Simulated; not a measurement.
# Pr4Co4Si2C2, r2SCAN: a self-consistent calculation at fixed positions

Program: an electronic-structure code (development build), plane waves with its own PAW datasets. The cell is a slab in vacuum. It was generated, and needn't be a real material.

## Input

Lengths are in Å, energies in eV and positions fractional. Keys for the starting density, mixing and convergence are left out.

```yaml
crystal:
  lattice:
    - [5.917006, 0.0, 0.0]
    - [-0.095085, -8.254131, 0.0]
    - [0.0, 0.0, 21.12429163]
  atoms:
    - { symbol: Pr, position: [0.123716, 0.633443, 0.48242147] }
    - { symbol: Pr, position: [0.862223, 0.970635, 0.59761964] }
    - { symbol: Pr, position: [0.579513, 0.852926, 0.4401005] }
    - { symbol: Pr, position: [0.359316, 0.213609, 0.55348464] }
    - { symbol: Co, position: [0.608917, 0.491798, 0.47286886] }
    - { symbol: Co, position: [0.413435, 0.821845, 0.58205314] }
    - { symbol: Co, position: [0.039922, 0.985063, 0.45654329] }
    - { symbol: Co, position: [0.835092, 0.347275, 0.5636598] }
    - { symbol: Si, position: [0.82509, 0.23421, 0.46034575] }
    - { symbol: Si, position: [0.575225, 0.579614, 0.58385287] }
    - { symbol: C, position: [0.461647, 0.555061, 0.40238036] }
    - { symbol: C, position: [0.222023, 0.936284, 0.53415712] }
kpoints:
  mp_grid: { grid: [3, 2, 1], shift: [0.0, 0.5, 0.0] }
magnetization:
  spin_polarized: false
scf:
  occupations: { method: fermi_dirac }
hamiltonian:
  pseudopotentials: { kind: paw }
  xc: r2scan
efield:
  axis: 3
  dipole_correction: true
basis:
  ecutwfc: 500
```

## Result

- Free energy: -50088.5817 eV per cell, -4174.0485 eV per atom (its zero depends on the PAW datasets)
- Energy extrapolated to zero smearing: -50087.7824 eV per cell
- Valence electrons: 136
- k-points at the start of the run: 3
- Spin: not polarised

Electrons near each atom are the smooth valence density's integral over a sphere (radii in Å: Pr 1.40, Co 1.39, Si 1.40, C 1.06). The spheres may overlap, only waves up to 11 Å⁻¹ are summed, and the values aren't ionic charges.

| Atom | Electrons |
|---|---|
| Pr 1 | 10.34 |
| Pr 2 | 10.37 |
| Pr 3 | 10.35 |
| Pr 4 | 10.36 |
| Co 5 | 16.97 |
| Co 6 | 17.00 |
| Co 7 | 16.60 |
| Co 8 | 16.46 |
| Si 9 | 3.11 |
| Si 10 | 3.24 |
| C 11 | 3.46 |
| C 12 | 3.82 |

Long-wave Fourier components of the smooth valence density, as its integral over the cell times exp(-iG·r), in electrons:

| h k l | d, Å | Re | Im |
|---|---|---|---|
| 0 0 1 | 21.124 | -124 | 12.4 |
| 0 0 2 | 10.562 | 93.4 | -19.3 |
| 0 1 0 | 8.254 | 7.61 | 11.5 |
| 0 1 1 | 7.688 | -2.04 | -4.71 |
| 0 1 -1 | 7.688 | -9.00 | -14.5 |
| 0 0 3 | 7.041 | -53.3 | 17.6 |
| 0 1 2 | 6.504 | -7.16 | -2.12 |
| 0 1 -2 | 6.504 | 7.24 | 12.0 |
| 1 0 0 | 5.917 | -8.13 | 8.54 |
| 1 0 1 | 5.697 | 5.32 | -8.42 |
| 1 0 -1 | 5.697 | 7.83 | -6.13 |
| 0 1 3 | 5.357 | 17.9 | 5.73 |
| 0 1 -3 | 5.357 | -4.32 | -4.71 |
| 0 0 4 | 5.281 | 15.2 | -8.12 |

This state isn't known to be the ground state.
